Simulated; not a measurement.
# Au2O2Cs6, PBE: a self-consistent calculation at fixed positions

Program: an electronic-structure code (development build), plane waves with its own PAW datasets. The cell matches entry 1510109 of the Crystallography Open Database, at 1.022 times its volume per atom.

## Input

Lengths are in Å, energies in eV and positions fractional. Keys for the starting density, mixing and convergence are left out.

```yaml
crystal:
  lattice:
    - [7.886569, 0.0, 0.0]
    - [-3.943285, 6.829971, 0.0]
    - [0.0, 0.0, 7.111006]
  atoms:
    - { symbol: Au, position: [0.6667, 0.3333, 0.25] }
    - { symbol: Au, position: [0.3334, 0.6667, 0.75] }
    - { symbol: O, position: [0.0, 0.0, 0.0] }
    - { symbol: O, position: [0.0, 0.0, 0.5] }
    - { symbol: Cs, position: [0.1598, 0.3196, 0.25] }
    - { symbol: Cs, position: [0.8402, 0.1598, 0.75] }
    - { symbol: Cs, position: [0.6804, 0.8402, 0.25] }
    - { symbol: Cs, position: [0.8402, 0.6804, 0.75] }
    - { symbol: Cs, position: [0.1598, 0.8402, 0.25] }
    - { symbol: Cs, position: [0.3196, 0.1598, 0.75] }
kpoints:
  mp_grid: { grid: [3, 3, 3], shift: [0.0, 0.0, 0.5] }
magnetization:
  spin_polarized: false
scf:
  occupations: { method: methfessel_paxton, width: 0.0151 }
  lower_state_search: "off"
hamiltonian:
  pseudopotentials: { kind: paw }
  xc: pbe
basis:
  ecutwfc: 420
```

## Result

- Free energy: -61460.6909 eV per cell, -6146.0691 eV per atom (its zero depends on the PAW datasets)
- Energy extrapolated to zero smearing: -61460.6909 eV per cell
- Valence electrons: 104
- k-points at the start of the run: 8
- Spin: not polarised

Electrons near each atom are the smooth valence density's integral over a sphere (radii in Å: Au 1.40, O 0.95, Cs 1.40). The spheres may overlap, only waves up to 11 Å⁻¹ are summed, and the values aren't ionic charges.

| Atom | Electrons |
|---|---|
| Au 1 | 17.74 |
| Au 2 | 17.74 |
| O 3 | 5.54 |
| O 4 | 5.54 |
| Cs 5 | 6.71 |
| Cs 6 | 6.71 |
| Cs 7 | 6.71 |
| Cs 8 | 6.71 |
| Cs 9 | 6.71 |
| Cs 10 | 6.71 |

Long-wave Fourier components of the smooth valence density, as its integral over the cell times exp(-iG·r), in electrons:

| h k l | d, Å | Re | Im |
|---|---|---|---|
| 0 1 0 | 6.830 | 3.86 | 0.00 |
| 1 0 0 | 6.830 | 3.85 | 0.01 |
| 1 -1 0 | 6.830 | 3.85 | 0.01 |
| 0 1 1 | 4.926 | -18.5 | 0.00 |
| 0 1 -1 | 4.926 | 18.5 | 0.00 |
| 1 0 1 | 4.926 | 18.5 | -0.01 |
| 1 0 -1 | 4.926 | -18.5 | 0.01 |
| 1 -1 1 | 4.926 | -18.5 | 0.01 |
| 1 -1 -1 | 4.926 | 18.5 | -0.01 |
| 1 1 0 | 3.943 | 30.5 | -0.01 |
| 1 -2 0 | 3.943 | 30.5 | -0.01 |
| 2 -1 0 | 3.943 | 30.5 | -0.02 |
| 0 0 2 | 3.555 | -40.8 | 0.00 |
| 0 2 0 | 3.415 | -14.4 | 0.00 |

This state isn't known to be the ground state.
